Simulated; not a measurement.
# Tl4Pb2Hf2S8, PBE: a self-consistent calculation at fixed positions

Program: an electronic-structure code (development build), plane waves with its own PAW datasets. The cell matches entry 4337051 of the Crystallography Open Database, at 1.037 times its volume per atom.

## Input

Lengths are in Å, energies in eV and positions fractional. Keys for the starting density, mixing and convergence are left out.

```yaml
crystal:
  lattice:
    - [0.0, 8.324981, 0.0]
    - [7.828296, -4.162491, 0.0]
    - [2.240756, 0.0, -6.411152]
  atoms:
    - { symbol: Tl, position: [0.62371, 0.49846, 0.76947] }
    - { symbol: Tl, position: [0.12525, 0.50154, 0.73053] }
    - { symbol: Tl, position: [0.37629, 0.50154, 0.23053] }
    - { symbol: Tl, position: [0.87475, 0.49846, 0.26947] }
    - { symbol: Pb, position: [0.62321, 0.0, 0.75] }
    - { symbol: Pb, position: [0.37679, 0.0, 0.25] }
    - { symbol: Hf, position: [0.12089, 0.0, 0.75] }
    - { symbol: Hf, position: [0.87911, 0.0, 0.25] }
    - { symbol: S, position: [0.1977, 0.1916, 0.9972] }
    - { symbol: S, position: [0.0061, 0.8084, 0.5028] }
    - { symbol: S, position: [0.8023, 0.8084, 0.0028] }
    - { symbol: S, position: [0.9939, 0.1916, 0.4972] }
    - { symbol: S, position: [0.4434, 0.2138, 0.5362] }
    - { symbol: S, position: [0.2296, 0.7862, 0.9638] }
    - { symbol: S, position: [0.5566, 0.7862, 0.4638] }
    - { symbol: S, position: [0.7704, 0.2138, 0.0362] }
kpoints:
  mp_grid: { grid: [3, 3, 3], shift: [0.0, 0.0, 0.5] }
magnetization:
  spin_polarized: false
scf:
  occupations: { method: gaussian, width: 0.0165 }
  lower_state_search: "off"
hamiltonian:
  pseudopotentials: { kind: paw }
  xc: pbe
basis:
  ecutwfc: 420
```

## Result

- Free energy: -108263.0425 eV per cell, -6766.4402 eV per atom (its zero depends on the PAW datasets)
- Energy extrapolated to zero smearing: -108263.0425 eV per cell
- Valence electrons: 180
- k-points at the start of the run: 10
- Spin: not polarised

Electrons near each atom are the smooth valence density's integral over a sphere (radii in Å: Tl 1.40, Pb 1.40, Hf 1.40, S 1.32). The spheres may overlap, only waves up to 11 Å⁻¹ are summed, and the values aren't ionic charges.

| Atom | Electrons |
|---|---|
| Tl 1 | 11.16 |
| Tl 2 | 11.16 |
| Tl 3 | 11.16 |
| Tl 4 | 11.16 |
| Pb 5 | 11.84 |
| Pb 6 | 11.84 |
| Hf 7 | 23.84 |
| Hf 8 | 23.84 |
| S 9 | 5.36 |
| S 10 | 5.36 |
| S 11 | 5.36 |
| S 12 | 5.36 |
| S 13 | 5.30 |
| S 14 | 5.30 |
| S 15 | 5.30 |
| S 16 | 5.30 |

Long-wave Fourier components of the smooth valence density, as its integral over the cell times exp(-iG·r), in electrons:

| h k l | d, Å | Re | Im |
|---|---|---|---|
| 0 1 0 | 7.390 | 39.0 | 0.00 |
| 1 0 0 | 7.253 | 22.3 | 0.00 |
| 1 -1 0 | 7.253 | 22.3 | 0.00 |
| 1 0 1 | 5.243 | 18.2 | 0.00 |
| 1 -1 -1 | 5.243 | -18.2 | 0.00 |
| 1 0 -1 | 4.459 | -17.9 | 0.00 |
| 1 -1 1 | 4.459 | 17.9 | 0.00 |
| 1 -2 0 | 4.240 | 16.9 | 0.00 |
| 1 1 0 | 4.240 | 16.9 | 0.00 |
| 2 -1 0 | 4.162 | -0.62 | 0.00 |
| 1 -2 -1 | 4.115 | -18.8 | 0.00 |
| 1 1 1 | 4.115 | 18.8 | 0.00 |
| 0 2 0 | 3.695 | 66.6 | 0.00 |
| 2 0 0 | 3.627 | 2.53 | 0.00 |

This state isn't known to be the ground state.
